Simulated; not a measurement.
# CCl4, a composed functional: a self-consistent calculation at fixed positions

Program: an electronic-structure code (development build), plane waves with its own PAW datasets. The system is an isolated atom, molecule or cluster in a periodic box.

## Input

Lengths are in Å, energies in eV and positions fractional. Keys for the starting density, mixing and convergence are left out.

```yaml
crystal:
  lattice:
    - [11.245304, 0.0, 0.0]
    - [0.0, 10.908911, 0.0]
    - [0.0, 0.0, 11.037594]
  atoms:
    - { symbol: C, position: [0.504819205, 0.476003419, 0.447807392] }
    - { symbol: Cl, position: [0.37130061, 0.382750231, 0.433714942] }
    - { symbol: Cl, position: [0.62869939, 0.411638038, 0.378287898] }
    - { symbol: Cl, position: [0.473666902, 0.617249769, 0.397185774] }
    - { symbol: Cl, position: [0.526418124, 0.488721275, 0.621712102] }
kpoints:
  mp_grid: { grid: [1, 1, 1], shift: [0, 0, 0] }
magnetization:
  spin_polarized: false
scf:
  occupations: { method: fixed }
hamiltonian:
  pseudopotentials: { kind: paw }
  xc: { preset: r2scan0, exx: 0.384 }
basis:
  ecutwfc: 500
```

## Result

- Free energy: -4585.0518 eV per cell, -917.0104 eV per atom (its zero depends on the PAW datasets)
- Valence electrons: 32
- k-points at the start of the run: 1
- Spin: not polarised

Electrons near each atom are the smooth valence density's integral over a sphere (radii in Å: C 1.06, Cl 1.28). The spheres may overlap, only waves up to 11 Å⁻¹ are summed, and the values aren't ionic charges.

| Atom | Electrons |
|---|---|
| C 1 | 4.11 |
| Cl 2 | 6.30 |
| Cl 3 | 6.37 |
| Cl 4 | 6.47 |
| Cl 5 | 6.20 |

Long-wave Fourier components of the smooth valence density, as its integral over the cell times exp(-iG·r), in electrons:

| h k l | d, Å | Re | Im |
|---|---|---|---|
| 1 0 0 | 11.245 | -26.1 | 0.10 |
| 0 0 1 | 11.038 | -24.5 | -7.78 |
| 0 1 0 | 10.909 | -25.8 | -4.54 |
| 1 0 1 | 7.877 | 19.9 | 6.14 |
| 1 0 -1 | 7.877 | 20.0 | -4.46 |
| 1 1 0 | 7.830 | 21.3 | 1.25 |
| 1 -1 0 | 7.830 | 21.1 | -2.92 |
| 0 1 1 | 7.759 | 18.4 | 8.83 |
| 0 1 -1 | 7.759 | 21.0 | -1.42 |
| 1 1 1 | 6.386 | -15.7 | -5.81 |
| 1 1 -1 | 6.386 | -15.8 | 2.17 |
| 1 -1 1 | 6.386 | -16.9 | -0.86 |
| 1 -1 -1 | 6.386 | -16.3 | 4.26 |
| 2 0 0 | 5.623 | 13.5 | -0.19 |

This state isn't known to be the ground state.
